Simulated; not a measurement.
# La8Pb4Zn19, BLYP: a self-consistent calculation at fixed positions

Program: an electronic-structure code (development build), plane waves with its own PAW datasets. The cell is a crystal's, with a point defect. It was generated, and needn't be a real material.

## Input

Lengths are in Å, energies in eV and positions fractional. Keys for the starting density, mixing and convergence are left out.

```yaml
crystal:
  lattice:
    - [9.368023, -0.078818, -0.006825]
    - [2.414842, -8.655085, -0.000464]
    - [4.690883, -0.038055, -9.381139]
  atoms:
    - { symbol: La, position: [0.021448, 0.412827, 0.748435] }
    - { symbol: La, position: [0.507174, 0.411816, 0.758274] }
    - { symbol: La, position: [0.476245, 0.592854, 0.262201] }
    - { symbol: La, position: [0.981861, 0.584644, 0.248943] }
    - { symbol: La, position: [0.99631, 0.999328, 0.998978] }
    - { symbol: La, position: [0.494131, 0.997873, 0.997513] }
    - { symbol: La, position: [0.254948, 0.991037, 0.500457] }
    - { symbol: La, position: [0.755677, 0.999152, 0.508781] }
    - { symbol: Pb, position: [0.344667, 0.110073, 0.747821] }
    - { symbol: Pb, position: [0.84254, 0.111728, 0.760913] }
    - { symbol: Pb, position: [0.154732, 0.885476, 0.242398] }
    - { symbol: Pb, position: [0.6531, 0.879661, 0.252508] }
    - { symbol: Zn, position: [0.130083, 0.628291, 0.893724] }
    - { symbol: Zn, position: [0.652982, 0.628547, 0.893923] }
    - { symbol: Zn, position: [0.208484, 0.388945, 0.387829] }
    - { symbol: Zn, position: [0.709575, 0.378363, 0.385946] }
    - { symbol: Zn, position: [0.364682, 0.367331, 0.098582] }
    - { symbol: Zn, position: [0.851601, 0.369915, 0.112133] }
    - { symbol: Zn, position: [0.283327, 0.630578, 0.606552] }
    - { symbol: Zn, position: [0.780465, 0.628003, 0.606374] }
    - { symbol: Zn, position: [0.176477, 0.319184, 0.988247] }
    - { symbol: Zn, position: [0.686102, 0.307338, 0.981815] }
    - { symbol: Zn, position: [0.09418, 0.681561, 0.470353] }
    - { symbol: Zn, position: [0.58595, 0.690934, 0.490475] }
    - { symbol: Zn, position: [0.324565, 0.678931, 0.011082] }
    - { symbol: Zn, position: [0.818715, 0.684649, 0.004737] }
    - { symbol: Zn, position: [0.404229, 0.318024, 0.51553] }
    - { symbol: Zn, position: [0.924682, 0.304311, 0.521457] }
    - { symbol: Zn, position: [0.419022, 0.799521, 0.748783] }
    - { symbol: Zn, position: [0.079532, 0.216188, 0.251592] }
    - { symbol: Zn, position: [0.567402, 0.197366, 0.247038] }
kpoints:
  mp_grid: { grid: [3, 2, 2], shift: [0.0, 0.0, 0.0] }
magnetization:
  spin_polarized: false
scf:
  occupations: { method: fermi_dirac }
  lower_state_search: "off"
hamiltonian:
  pseudopotentials: { kind: paw }
  xc: blyp
basis:
  ecutwfc: 420
```

## Result

- Free energy: -161143.4567 eV per cell, -5198.1760 eV per atom (its zero depends on the PAW datasets)
- Energy extrapolated to zero smearing: -161143.1486 eV per cell
- Valence electrons: 372
- k-points at the start of the run: 8
- Spin: not polarised

Electrons near each atom are the smooth valence density's integral over a sphere (radii in Å: La 1.40, Pb 1.40, Zn 1.40). The spheres may overlap, only waves up to 11 Å⁻¹ are summed, and the values aren't ionic charges.

| Atom | Electrons |
|---|---|
| La 1 | 8.19 |
| La 2 | 8.17 |
| La 3 | 8.21 |
| La 4 | 8.20 |
| La 5 | 8.16 |
| La 6 | 8.16 |
| La 7 | 8.16 |
| La 8 | 8.14 |
| Pb 9 | 12.26 |
| Pb 10 | 12.24 |
| Pb 11 | 12.24 |
| Pb 12 | 12.23 |
| Zn 13 | 11.25 |
| Zn 14 | 11.25 |
| Zn 15 | 11.29 |
| Zn 16 | 11.22 |
| Zn 17 | 11.26 |
| Zn 18 | 11.26 |
| Zn 19 | 11.25 |
| Zn 20 | 11.23 |
| Zn 21 | 11.29 |
| Zn 22 | 11.31 |
| Zn 23 | 11.26 |
| Zn 24 | 11.33 |
| Zn 25 | 11.25 |
| Zn 26 | 11.25 |
| Zn 27 | 11.26 |
| Zn 28 | 11.24 |
| Zn 29 | 11.22 |
| Zn 30 | 11.18 |
| Zn 31 | 11.14 |

Long-wave Fourier components of the smooth valence density, as its integral over the cell times exp(-iG·r), in electrons:

| h k l | d, Å | Re | Im |
|---|---|---|---|
| 0 0 1 | 9.378 | 1.85 | -10.5 |
| 0 1 0 | 8.634 | -45.8 | -8.78 |
| 1 0 1 | 8.120 | 4.44 | -6.37 |
| 1 0 0 | 8.111 | -9.39 | -7.17 |
| 1 1 1 | 6.827 | 11.2 | 3.91 |
| 1 1 0 | 6.822 | -0.87 | -9.90 |
| 0 1 -1 | 6.353 | 14.2 | -2.54 |
| 0 1 1 | 6.351 | -12.8 | -3.33 |
| 1 -1 1 | 5.293 | -7.77 | -9.67 |
| 1 -1 0 | 5.290 | -8.88 | 10.4 |
| 1 0 2 | 5.139 | 7.10 | 6.21 |
| 1 0 -1 | 5.131 | -2.07 | 12.0 |
| 1 1 2 | 4.758 | -4.55 | 11.2 |
| 1 1 -1 | 4.753 | -9.69 | -0.33 |

This state isn't known to be the ground state.
